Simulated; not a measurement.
# Ru3LuB2, a composed functional: a self-consistent calculation at fixed positions

Program: an electronic-structure code (development build), plane waves with its own PAW datasets. The cell is strained, with displaced atoms. It was generated, and needn't be a real material.

## Input

Lengths are in Å, energies in eV and positions fractional. Keys for the starting density, mixing and convergence are left out.

```yaml
crystal:
  lattice:
    - [2.756825, 4.775029, 4.0e-06]
    - [-2.756873, 4.775056, -1.6e-05]
    - [1.1e-05, -4.0e-06, 3.057419]
  atoms:
    - { symbol: Ru, position: [0.484905, 0.511875, 0.514281] }
    - { symbol: Ru, position: [0.486294, 0.001711, 0.517539] }
    - { symbol: Ru, position: [0.012999, 0.495199, 0.508548] }
    - { symbol: Lu, position: [0.005246, 0.012796, 0.010178] }
    - { symbol: B, position: [0.348743, 0.324119, 0.001969] }
    - { symbol: B, position: [0.687938, 0.645849, 0.991063] }
kpoints:
  mp_grid: { grid: [4, 4, 6], shift: [0.0, 0.0, 0.0] }
magnetization:
  spin_polarized: false
scf:
  occupations: { method: fermi_dirac }
  lower_state_search: "off"
hamiltonian:
  pseudopotentials: { kind: paw }
  xc:
    exchange: { pbe: { weight: 1.0, kappa: 0.542, mu: 0.2637 } }
    correlation: lda
basis:
  ecutwfc: 420
```

## Result

- Free energy: -33029.9482 eV per cell, -5504.9914 eV per atom (its zero depends on the PAW datasets)
- Energy extrapolated to zero smearing: -33029.8807 eV per cell
- Valence electrons: 79
- k-points at the start of the run: 52
- Spin: not polarised

Electrons near each atom are the smooth valence density's integral over a sphere (radii in Å: Ru 1.40, Lu 1.40, B 1.15). The spheres may overlap, only waves up to 11 Å⁻¹ are summed, and the values aren't ionic charges.

| Atom | Electrons |
|---|---|
| Ru 1 | 15.51 |
| Ru 2 | 15.47 |
| Ru 3 | 15.52 |
| Lu 4 | 22.92 |
| B 5 | 3.20 |
| B 6 | 3.07 |

Long-wave Fourier components of the smooth valence density, as its integral over the cell times exp(-iG·r), in electrons:

| h k l | d, Å | Re | Im |
|---|---|---|---|
| 1 1 0 | 4.775 | 5.83 | -2.39 |
| 0 1 0 | 4.775 | 5.70 | -1.49 |
| 1 0 0 | 4.775 | 5.98 | -3.86 |
| 0 0 1 | 3.057 | -9.23 | 1.49 |
| 1 2 0 | 2.757 | 9.38 | -3.24 |
| 2 1 0 | 2.757 | 9.50 | -1.15 |
| 1 -1 0 | 2.757 | 9.57 | 1.86 |
| 0 1 -1 | 2.575 | 22.8 | -0.33 |
| 1 1 -1 | 2.575 | 22.6 | -0.06 |
| 1 0 1 | 2.575 | 22.7 | -0.45 |
| 1 1 1 | 2.575 | 22.6 | -3.32 |
| 0 1 1 | 2.575 | 22.4 | -2.94 |
| 1 0 -1 | 2.575 | 22.6 | 4.02 |
| 2 2 0 | 2.388 | 35.8 | -2.61 |

This state isn't known to be the ground state.
